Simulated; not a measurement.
# W2Zn2O8, a composed functional +U: a self-consistent calculation at fixed positions

Program: an electronic-structure code (development build), plane waves with its own PAW datasets. The cell matches entry 1520641 of the Crystallography Open Database, at 1.025 times its volume per atom.

## Input

Lengths are in Å, energies in eV and positions fractional. Keys for the starting density, mixing and convergence are left out.

```yaml
crystal:
  lattice:
    - [4.73766179, 0.0, 0.0]
    - [0.0, 5.77693051, 0.0]
    - [-0.05343053, 0.0, 4.9774589]
  atoms:
    - { symbol: W, position: [0.0, 0.18258, 0.25] }
    - { symbol: W, position: [0.0, 0.81742, 0.75] }
    - { symbol: Zn, position: [0.5, 0.684, 0.25] }
    - { symbol: Zn, position: [0.5, 0.316, 0.75] }
    - { symbol: O, position: [0.2169, 0.1051, 0.9363] }
    - { symbol: O, position: [0.7831, 0.1051, 0.5637] }
    - { symbol: O, position: [0.7831, 0.8949, 0.0637] }
    - { symbol: O, position: [0.2169, 0.8949, 0.4363] }
    - { symbol: O, position: [0.2565, 0.3777, 0.3996] }
    - { symbol: O, position: [0.7435, 0.3777, 0.1004] }
    - { symbol: O, position: [0.7435, 0.6223, 0.6004] }
    - { symbol: O, position: [0.2565, 0.6223, 0.8996] }
kpoints:
  mp_grid: { grid: [4, 3, 4], shift: [0.0, 0.0, 0.0] }
magnetization:
  spin_polarized: false
scf:
  occupations: { method: fermi_dirac }
  lower_state_search: "off"
hamiltonian:
  pseudopotentials: { kind: paw }
  xc:
    exchange: { pbe: { weight: 1.0, kappa: 0.476, mu: 0.2793 } }
    correlation: pbe
  hubbard:
    projectors: all-electron-ortho-atomic
    sites: [{ species: W, l: d, u_eff: 0.62 }]
basis:
  ecutwfc: 420
```

## Result

- Free energy: -32112.3602 eV per cell, -2676.0300 eV per atom (its zero depends on the PAW datasets)
- Energy extrapolated to zero smearing: -32112.3602 eV per cell
- Valence electrons: 100
- k-points at the start of the run: 20
- Spin: not polarised

Electrons near each atom are the smooth valence density's integral over a sphere (radii in Å: W 1.40, Zn 1.40, O 0.95). The spheres may overlap, only waves up to 11 Å⁻¹ are summed, and the values aren't ionic charges.

| Atom | Electrons |
|---|---|
| W 1 | 13.39 |
| W 2 | 13.39 |
| Zn 3 | 11.37 |
| Zn 4 | 11.37 |
| O 5 | 5.76 |
| O 6 | 5.76 |
| O 7 | 5.76 |
| O 8 | 5.76 |
| O 9 | 5.74 |
| O 10 | 5.74 |
| O 11 | 5.74 |
| O 12 | 5.74 |

Eigenvalues of the Hubbard occupation matrices (for one spin):

- W 1 5d: 0.34 0.36 0.37 0.39 0.39
- W 2 5d: 0.34 0.36 0.37 0.39 0.39

Long-wave Fourier components of the smooth valence density, as its integral over the cell times exp(-iG·r), in electrons:

| h k l | d, Å | Re | Im |
|---|---|---|---|
| 0 1 0 | 5.777 | 2.30 | 0.00 |
| 1 0 0 | 4.737 | 3.84 | 0.00 |
| 0 1 1 | 3.771 | -2.39 | 0.00 |
| 0 1 -1 | 3.771 | 2.39 | 0.00 |
| 1 1 0 | 3.663 | 18.1 | 0.00 |
| 1 -1 0 | 3.663 | 18.1 | 0.00 |
| 1 1 -1 | 2.962 | 26.9 | 0.00 |
| 1 -1 -1 | 2.962 | -26.9 | 0.00 |
| 1 1 1 | 2.939 | -26.5 | 0.00 |
| 1 -1 1 | 2.939 | 26.5 | 0.00 |
| 0 2 0 | 2.889 | -15.3 | 0.00 |
| 0 2 1 | 2.498 | -4.63 | 0.00 |
| 0 2 -1 | 2.498 | 4.63 | 0.00 |
| 0 0 2 | 2.489 | -10.8 | 0.00 |

This state isn't known to be the ground state.
